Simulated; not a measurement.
# Cd2Cr4O8, r2SCAN: a self-consistent calculation at fixed positions

Program: an electronic-structure code (development build), plane waves with its own PAW datasets. The cell matches entry 9012440 of the Crystallography Open Database, at 0.985 times its volume per atom.

## Input

Lengths are in Å, energies in eV and positions fractional. Keys for the starting density, mixing and convergence are left out.

```yaml
crystal:
  lattice:
    - [0.0, 4.261787, 4.261787]
    - [4.261787, 0.0, 4.261787]
    - [4.261787, 4.261787, 0.0]
  atoms:
    - { symbol: Cd, position: [0.0, 0.0, 0.0] }
    - { symbol: Cd, position: [0.25, 0.25, 0.25] }
    - { symbol: Cr, position: [0.625, 0.625, 0.625] }
    - { symbol: Cr, position: [0.125, 0.625, 0.625] }
    - { symbol: Cr, position: [0.625, 0.625, 0.125] }
    - { symbol: Cr, position: [0.625, 0.125, 0.625] }
    - { symbol: O, position: [0.385, 0.385, 0.385] }
    - { symbol: O, position: [0.405, 0.865, 0.865] }
    - { symbol: O, position: [0.385, 0.385, 0.845] }
    - { symbol: O, position: [0.865, 0.405, 0.865] }
    - { symbol: O, position: [0.845, 0.385, 0.385] }
    - { symbol: O, position: [0.865, 0.865, 0.865] }
    - { symbol: O, position: [0.385, 0.845, 0.385] }
    - { symbol: O, position: [0.865, 0.865, 0.405] }
kpoints:
  mp_grid: { grid: [4, 4, 4], shift: [0.0, 0.0, 0.0] }
magnetization:
  spin_polarized: false
scf:
  occupations: { method: fermi_dirac }
  lower_state_search: "off"
hamiltonian:
  pseudopotentials: { kind: paw }
  xc: r2scan
basis:
  ecutwfc: 500
```

## Result

- Free energy: -34613.7610 eV per cell, -2472.4115 eV per atom (its zero depends on the PAW datasets)
- Energy extrapolated to zero smearing: -34613.4550 eV per cell
- Valence electrons: 144
- k-points at the start of the run: 8
- Spin: not polarised

Electrons near each atom are the smooth valence density's integral over a sphere (radii in Å: Cd 1.40, Cr 1.40, O 0.95). The spheres may overlap, only waves up to 11 Å⁻¹ are summed, and the values aren't ionic charges.

| Atom | Electrons |
|---|---|
| Cd 1 | 19.40 |
| Cd 2 | 19.40 |
| Cr 3 | 13.72 |
| Cr 4 | 13.72 |
| Cr 5 | 13.72 |
| Cr 6 | 13.72 |
| O 7 | 5.76 |
| O 8 | 5.76 |
| O 9 | 5.76 |
| O 10 | 5.76 |
| O 11 | 5.76 |
| O 12 | 5.76 |
| O 13 | 5.76 |
| O 14 | 5.76 |

Long-wave Fourier components of the smooth valence density, as its integral over the cell times exp(-iG·r), in electrons:

| h k l | d, Å | Re | Im |
|---|---|---|---|
| 0 0 1 | 4.921 | -2.52 | 2.52 |
| 0 1 0 | 4.921 | -2.52 | 2.52 |
| 1 0 0 | 4.921 | -2.52 | 2.52 |
| 1 1 1 | 4.921 | -2.52 | -2.52 |
| 0 1 -1 | 3.014 | 27.6 | 0.00 |
| 1 0 -1 | 3.014 | 27.6 | 0.00 |
| 1 1 2 | 3.014 | 27.6 | 0.00 |
| 1 -1 0 | 3.014 | 27.6 | 0.00 |
| 1 2 1 | 3.014 | 27.6 | 0.00 |
| 2 1 1 | 3.014 | 27.6 | 0.00 |
| 0 1 2 | 2.570 | 23.1 | 23.1 |
| 0 2 1 | 2.570 | 23.1 | 23.1 |
| 1 0 2 | 2.570 | 23.1 | 23.1 |
| 1 1 -1 | 2.570 | 23.1 | -23.1 |

This state isn't known to be the ground state.
